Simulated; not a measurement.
# Fe2Bi2, a composed functional: a self-consistent calculation at fixed positions

Program: an electronic-structure code (development build), plane waves with its own PAW datasets. The cell is a known structure type with other elements put in, then strained and with its atoms displaced. It was generated, and needn't be a real material.

## Input

Lengths are in Å, energies in eV and positions fractional. Keys for the starting density, mixing and convergence are left out.

```yaml
crystal:
  lattice:
    - [4.223434, -0.004125, 0.032957]
    - [-2.115289, 3.68453, -0.027388]
    - [0.046907, -0.017929, 6.041072]
  atoms:
    - { symbol: Fe, position: [0.996521, 0.987862, 0.012858] }
    - { symbol: Fe, position: [0.993877, 0.999795, 0.522827] }
    - { symbol: Bi, position: [0.356166, 0.66987, 0.251303] }
    - { symbol: Bi, position: [0.684574, 0.34293, 0.757739] }
kpoints:
  mp_grid: { grid: [5, 5, 3], shift: [0.0, 0.0, 0.5] }
magnetization:
  spin_polarized: false
scf:
  occupations: { method: fermi_dirac }
  lower_state_search: "off"
hamiltonian:
  pseudopotentials: { kind: paw }
  xc:
    exchange: { pbe: { weight: 1.0, kappa: 1.219, mu: 0.1596 } }
    correlation: lyp
basis:
  ecutwfc: 420
```

## Result

- Free energy: -33480.5591 eV per cell, -8370.1398 eV per atom (its zero depends on the PAW datasets)
- Energy extrapolated to zero smearing: -33480.3955 eV per cell
- Valence electrons: 62
- k-points at the start of the run: 38
- Spin: not polarised

Electrons near each atom are the smooth valence density's integral over a sphere (radii in Å: Fe 1.40, Bi 1.40). The spheres may overlap, only waves up to 11 Å⁻¹ are summed, and the values aren't ionic charges.

| Atom | Electrons |
|---|---|
| Fe 1 | 15.38 |
| Fe 2 | 15.35 |
| Bi 3 | 12.83 |
| Bi 4 | 12.84 |

Long-wave Fourier components of the smooth valence density, as its integral over the cell times exp(-iG·r), in electrons:

| h k l | d, Å | Re | Im |
|---|---|---|---|
| 0 0 1 | 6.040 | 0.61 | 0.90 |
| 0 1 0 | 3.682 | 15.4 | 1.39 |
| 1 -1 0 | 3.667 | 16.4 | 0.57 |
| 1 0 0 | 3.660 | 15.6 | 2.03 |
| 1 -1 1 | 3.157 | 14.4 | -2.02 |
| 0 1 -1 | 3.152 | -14.4 | 0.32 |
| 1 0 1 | 3.145 | -14.1 | 2.77 |
| 0 1 1 | 3.136 | 14.0 | 0.68 |
| 1 0 -1 | 3.116 | 13.9 | -2.30 |
| 1 -1 -1 | 3.112 | -14.4 | -0.94 |
| 0 0 2 | 3.020 | 6.51 | -4.23 |
| 1 -1 2 | 2.350 | 24.6 | -5.30 |
| 0 1 -2 | 2.342 | 24.1 | 5.15 |
| 1 0 2 | 2.342 | 24.3 | -4.72 |

This state isn't known to be the ground state.
